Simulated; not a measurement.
# ScHg, a composed functional: a self-consistent calculation at fixed positions

Program: an electronic-structure code (development build), plane waves with its own PAW datasets. The cell is disordered. It was generated, and needn't be a real material.

## Input

Lengths are in Å, energies in eV and positions fractional. Keys for the starting density, mixing and convergence are left out.

```yaml
crystal:
  lattice:
    - [3.732244, 0.126206, 0.287211]
    - [0.107485, 3.483138, 0.155358]
    - [0.049569, -0.04108, 3.579442]
  atoms:
    - { symbol: Sc, position: [0.713862, 0.72752, 0.429445] }
    - { symbol: Hg, position: [0.309551, 0.258762, 0.96957] }
kpoints:
  mp_grid: { grid: [5, 5, 5], shift: [0.5, 0.5, 0.5] }
magnetization:
  spin_polarized: false
scf:
  occupations: { method: fermi_dirac }
  lower_state_search: "off"
hamiltonian:
  pseudopotentials: { kind: paw }
  xc: { exchange: r2scan, correlation: pbe }
basis:
  ecutwfc: 500
```

## Result

- Free energy: -15967.1406 eV per cell, -7983.5703 eV per atom (its zero depends on the PAW datasets)
- Energy extrapolated to zero smearing: -15967.1154 eV per cell
- Valence electrons: 31
- k-points at the start of the run: 63
- Spin: not polarised

Electrons near each atom are the smooth valence density's integral over a sphere (radii in Å: Sc 1.40, Hg 1.40). The spheres may overlap, only waves up to 11 Å⁻¹ are summed, and the values aren't ionic charges.

| Atom | Electrons |
|---|---|
| Sc 1 | 9.35 |
| Hg 2 | 18.72 |

Long-wave Fourier components of the smooth valence density, as its integral over the cell times exp(-iG·r), in electrons:

| h k l | d, Å | Re | Im |
|---|---|---|---|
| 1 0 0 | 3.722 | -7.03 | -6.45 |
| 0 0 1 | 3.564 | 7.54 | -0.35 |
| 0 1 0 | 3.479 | -1.76 | -7.08 |
| 1 0 1 | 2.696 | 1.44 | -15.5 |
| 1 1 0 | 2.628 | -15.2 | 2.61 |
| 0 1 1 | 2.525 | 4.38 | -14.9 |
| 1 0 -1 | 2.468 | -6.61 | -13.7 |
| 1 -1 0 | 2.463 | 14.9 | -2.77 |
| 0 1 -1 | 2.456 | -4.03 | -14.8 |
| 1 1 1 | 2.205 | -5.40 | 5.52 |
| 1 -1 1 | 2.064 | 4.27 | -3.20 |
| 1 1 -1 | 2.036 | -2.20 | 4.26 |
| 1 -1 -1 | 1.990 | 2.80 | -2.29 |
| 2 0 0 | 1.861 | -8.28 | 3.04 |

This state isn't known to be the ground state.
